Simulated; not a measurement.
# Rh4Sr2, PBE: a self-consistent calculation at fixed positions

Program: an electronic-structure code (development build), plane waves with its own PAW datasets. The cell is a known structure type with other elements put in, at an estimated volume. It was generated, and needn't be a real material.

## Input

Lengths are in Å, energies in eV and positions fractional. Keys for the starting density, mixing and convergence are left out.

```yaml
crystal:
  lattice:
    - [0.0, 4.361212, 0.0]
    - [4.361212, 0.0, 0.0]
    - [2.180606, 2.180606, -6.795353]
  atoms:
    - { symbol: Rh, position: [0.414, 0.414, 0.172] }
    - { symbol: Rh, position: [0.164, 0.664, 0.672] }
    - { symbol: Rh, position: [0.336, 0.836, 0.328] }
    - { symbol: Rh, position: [0.586, 0.586, 0.828] }
    - { symbol: Sr, position: [0.0, 0.0, 0.0] }
    - { symbol: Sr, position: [0.75, 0.25, 0.5] }
kpoints:
  mp_grid: { grid: [4, 4, 3], shift: [0.5, 0.5, 0.0] }
magnetization:
  spin_polarized: false
scf:
  occupations: { method: fermi_dirac }
  lower_state_search: "off"
hamiltonian:
  pseudopotentials: { kind: paw }
  xc: pbe
basis:
  ecutwfc: 420
```

## Result

- Free energy: -32700.1696 eV per cell, -5450.0283 eV per atom (its zero depends on the PAW datasets)
- Energy extrapolated to zero smearing: -32700.0472 eV per cell
- Valence electrons: 88
- k-points at the start of the run: 16
- Spin: not polarised

Electrons near each atom are the smooth valence density's integral over a sphere (radii in Å: Rh 1.40, Sr 1.40). The spheres may overlap, only waves up to 11 Å⁻¹ are summed, and the values aren't ionic charges.

| Atom | Electrons |
|---|---|
| Rh 1 | 16.47 |
| Rh 2 | 16.47 |
| Rh 3 | 16.47 |
| Rh 4 | 16.47 |
| Sr 5 | 8.12 |
| Sr 6 | 8.12 |

Long-wave Fourier components of the smooth valence density, as its integral over the cell times exp(-iG·r), in electrons:

| h k l | d, Å | Re | Im |
|---|---|---|---|
| 0 1 0 | 4.153 | -16.3 | 16.3 |
| 0 1 1 | 4.153 | -16.3 | -16.3 |
| 1 0 0 | 4.153 | -16.3 | -16.3 |
| 1 0 1 | 4.153 | -16.3 | 16.3 |
| 0 0 2 | 3.398 | -15.6 | 0.00 |
| 0 1 2 | 3.142 | 5.94 | -5.94 |
| 0 1 -1 | 3.142 | 5.94 | 5.94 |
| 1 0 2 | 3.142 | 5.94 | 5.94 |
| 1 0 -1 | 3.142 | 5.94 | -5.94 |
| 1 1 0 | 2.808 | 27.5 | 0.00 |
| 1 1 2 | 2.808 | 27.5 | 0.00 |
| 1 -1 1 | 2.808 | 27.5 | 0.00 |
| 1 -1 -1 | 2.808 | 27.5 | 0.00 |
| 0 1 3 | 2.307 | 18.0 | 18.0 |

This state isn't known to be the ground state.
